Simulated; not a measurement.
# Si4Nb4Fe4, BLYP +U: a self-consistent calculation at fixed positions

Program: an electronic-structure code (development build), plane waves with its own PAW datasets. The cell is a known structure type with other elements put in, then strained and with its atoms displaced. It was generated, and needn't be a real material.

## Input

Lengths are in Å, energies in eV and positions fractional. Keys for the starting density, mixing and convergence are left out.

```yaml
crystal:
  lattice:
    - [6.349756, -0.055457, -0.163043]
    - [-0.032818, 3.691533, -0.038499]
    - [-0.185017, -0.073827, 7.381394]
  atoms:
    - { symbol: Si, position: [0.733619, 0.263704, 0.37987] }
    - { symbol: Si, position: [0.763507, 0.733723, 0.866611] }
    - { symbol: Si, position: [0.235981, 0.255603, 0.108707] }
    - { symbol: Si, position: [0.273412, 0.748496, 0.622515] }
    - { symbol: Nb, position: [0.972754, 0.229721, 0.665997] }
    - { symbol: Nb, position: [0.52339, 0.745256, 0.169129] }
    - { symbol: Nb, position: [0.477046, 0.220397, 0.821888] }
    - { symbol: Nb, position: [0.022281, 0.747479, 0.31948] }
    - { symbol: Fe, position: [0.347403, 0.251349, 0.443268] }
    - { symbol: Fe, position: [0.14843, 0.743256, 0.933999] }
    - { symbol: Fe, position: [0.859429, 0.281015, 0.06977] }
    - { symbol: Fe, position: [0.643825, 0.733869, 0.563015] }
kpoints:
  mp_grid: { grid: [3, 5, 3], shift: [0.0, 0.5, 0.0] }
magnetization:
  spin_polarized: false
scf:
  occupations: { method: fermi_dirac, width: 0.0657 }
  lower_state_search: "off"
hamiltonian:
  pseudopotentials: { kind: paw }
  xc: blyp
  hubbard:
    projectors: all-electron-ortho-atomic
    sites: [{ species: Fe, l: d, u_eff: 3.16 }]
basis:
  ecutwfc: 420
```

## Result

- Free energy: -38762.4398 eV per cell, -3230.2033 eV per atom (its zero depends on the PAW datasets)
- Energy extrapolated to zero smearing: -38762.3551 eV per cell
- Valence electrons: 132
- k-points at the start of the run: 23
- Spin: not polarised

Electrons near each atom are the smooth valence density's integral over a sphere (radii in Å: Si 1.40, Nb 1.40, Fe 1.40). The spheres may overlap, only waves up to 11 Å⁻¹ are summed, and the values aren't ionic charges.

| Atom | Electrons |
|---|---|
| Si 1 | 3.94 |
| Si 2 | 3.91 |
| Si 3 | 3.95 |
| Si 4 | 3.97 |
| Nb 5 | 11.33 |
| Nb 6 | 11.32 |
| Nb 7 | 11.40 |
| Nb 8 | 11.32 |
| Fe 9 | 16.05 |
| Fe 10 | 16.13 |
| Fe 11 | 16.05 |
| Fe 12 | 16.16 |

Eigenvalues of the Hubbard occupation matrices (for one spin):

- Fe 9 3d: 0.58 0.66 0.71 0.74 0.85
- Fe 10 3d: 0.57 0.65 0.71 0.77 0.85
- Fe 11 3d: 0.54 0.63 0.74 0.78 0.85
- Fe 12 3d: 0.60 0.61 0.74 0.75 0.85

Long-wave Fourier components of the smooth valence density, as its integral over the cell times exp(-iG·r), in electrons:

| h k l | d, Å | Re | Im |
|---|---|---|---|
| 0 0 1 | 7.373 | -0.64 | 0.45 |
| 1 0 0 | 6.343 | 0.27 | -0.55 |
| 1 0 -1 | 4.934 | 13.1 | 1.34 |
| 1 0 1 | 4.692 | 14.6 | -2.11 |
| 0 1 0 | 3.691 | -2.65 | 0.36 |
| 0 0 2 | 3.687 | 17.0 | -2.53 |
| 0 1 -1 | 3.328 | -4.99 | -1.36 |
| 0 1 1 | 3.273 | 2.15 | 4.18 |
| 1 0 -2 | 3.260 | -26.4 | -1.69 |
| 1 -1 0 | 3.216 | -1.00 | -1.61 |
| 2 0 0 | 3.171 | 9.67 | 0.42 |
| 1 1 0 | 3.165 | -1.62 | -3.43 |
| 1 0 2 | 3.119 | 24.8 | -1.62 |
| 2 0 -1 | 2.969 | -8.56 | 0.15 |

This state isn't known to be the ground state.
